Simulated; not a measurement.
# O8Pd4Sr4, a composed functional: a self-consistent calculation at fixed positions

Program: an electronic-structure code (development build), plane waves with its own PAW datasets. The cell is a known structure type with other elements put in, then strained and with its atoms displaced. It was generated, and needn't be a real material.

## Input

Lengths are in Å, energies in eV and positions fractional. Keys for the starting density, mixing and convergence are left out.

```yaml
crystal:
  lattice:
    - [3.277469, -0.043976, -0.030951]
    - [-0.076663, 5.720629, -0.006661]
    - [-0.105048, -0.012969, 11.519275]
  atoms:
    - { symbol: O, position: [0.266454, 0.241755, 0.464083] }
    - { symbol: O, position: [0.65444, 0.245278, 0.983115] }
    - { symbol: O, position: [0.773574, 0.746951, 0.546441] }
    - { symbol: O, position: [0.256911, 0.797322, 0.038243] }
    - { symbol: Pd, position: [0.292896, 0.783076, 0.643729] }
    - { symbol: Pd, position: [0.710407, 0.688071, 0.144423] }
    - { symbol: Pd, position: [0.73371, 0.149035, 0.369398] }
    - { symbol: Pd, position: [0.278822, 0.283567, 0.887248] }
    - { symbol: O, position: [0.216079, 0.009865, 0.725298] }
    - { symbol: O, position: [0.767623, 0.456493, 0.242603] }
    - { symbol: O, position: [0.81721, 0.909155, 0.259506] }
    - { symbol: O, position: [0.326591, 0.577531, 0.738155] }
    - { symbol: Sr, position: [0.22987, 0.202808, 0.130261] }
    - { symbol: Sr, position: [0.818166, 0.343758, 0.635616] }
    - { symbol: Sr, position: [0.705472, 0.799425, 0.865339] }
    - { symbol: Sr, position: [0.271708, 0.709671, 0.368697] }
kpoints:
  mp_grid: { grid: [6, 3, 2], shift: [0.0, 0.0, 0.0] }
magnetization:
  spin_polarized: false
scf:
  occupations: { method: fermi_dirac, width: 0.1053 }
  lower_state_search: "off"
hamiltonian:
  pseudopotentials: { kind: paw }
  xc: { exchange: { pbe: 0.43, b88: 0.57 }, correlation: lyp }
total_charge: -1
basis:
  ecutwfc: 420
```

## Result

- Free energy: -46652.0097 eV per cell, -2915.7506 eV per atom (its zero depends on the PAW datasets)
- Energy extrapolated to zero smearing: -46651.8244 eV per cell
- Valence electrons: 161
- k-points at the start of the run: 20
- Spin: not polarised

Electrons near each atom are the smooth valence density's integral over a sphere (radii in Å: O 0.95, Pd 1.40, Sr 1.40). The spheres may overlap, only waves up to 11 Å⁻¹ are summed, and the values aren't ionic charges.

| Atom | Electrons |
|---|---|
| O 1 | 5.66 |
| O 2 | 5.93 |
| O 3 | 5.73 |
| O 4 | 5.66 |
| Pd 5 | 19.68 |
| Pd 6 | 18.29 |
| Pd 7 | 17.80 |
| Pd 8 | 18.15 |
| O 9 | 5.98 |
| O 10 | 5.84 |
| O 11 | 5.90 |
| O 12 | 6.10 |
| Sr 13 | 8.33 |
| Sr 14 | 8.26 |
| Sr 15 | 8.28 |
| Sr 16 | 8.31 |

Long-wave Fourier components of the smooth valence density, as its integral over the cell times exp(-iG·r), in electrons:

| h k l | d, Å | Re | Im |
|---|---|---|---|
| 0 0 1 | 11.518 | 0.18 | -1.65 |
| 0 0 2 | 5.759 | -11.0 | -3.57 |
| 0 1 0 | 5.719 | 3.66 | 6.34 |
| 0 1 -1 | 5.128 | -4.62 | -2.62 |
| 0 1 1 | 5.117 | -8.78 | -7.57 |
| 0 1 -2 | 4.063 | -33.9 | -21.4 |
| 0 1 2 | 4.053 | 37.4 | -2.81 |
| 0 0 3 | 3.839 | 8.44 | 1.81 |
| 1 0 0 | 3.276 | -10.6 | -1.04 |
| 0 1 -3 | 3.192 | 9.54 | 6.36 |
| 0 1 3 | 3.184 | 12.9 | -6.66 |
| 1 0 -1 | 3.167 | -39.3 | 1.10 |
| 1 0 1 | 3.136 | 28.9 | -6.25 |
| 0 0 4 | 2.879 | -31.6 | 13.4 |

This state isn't known to be the ground state.
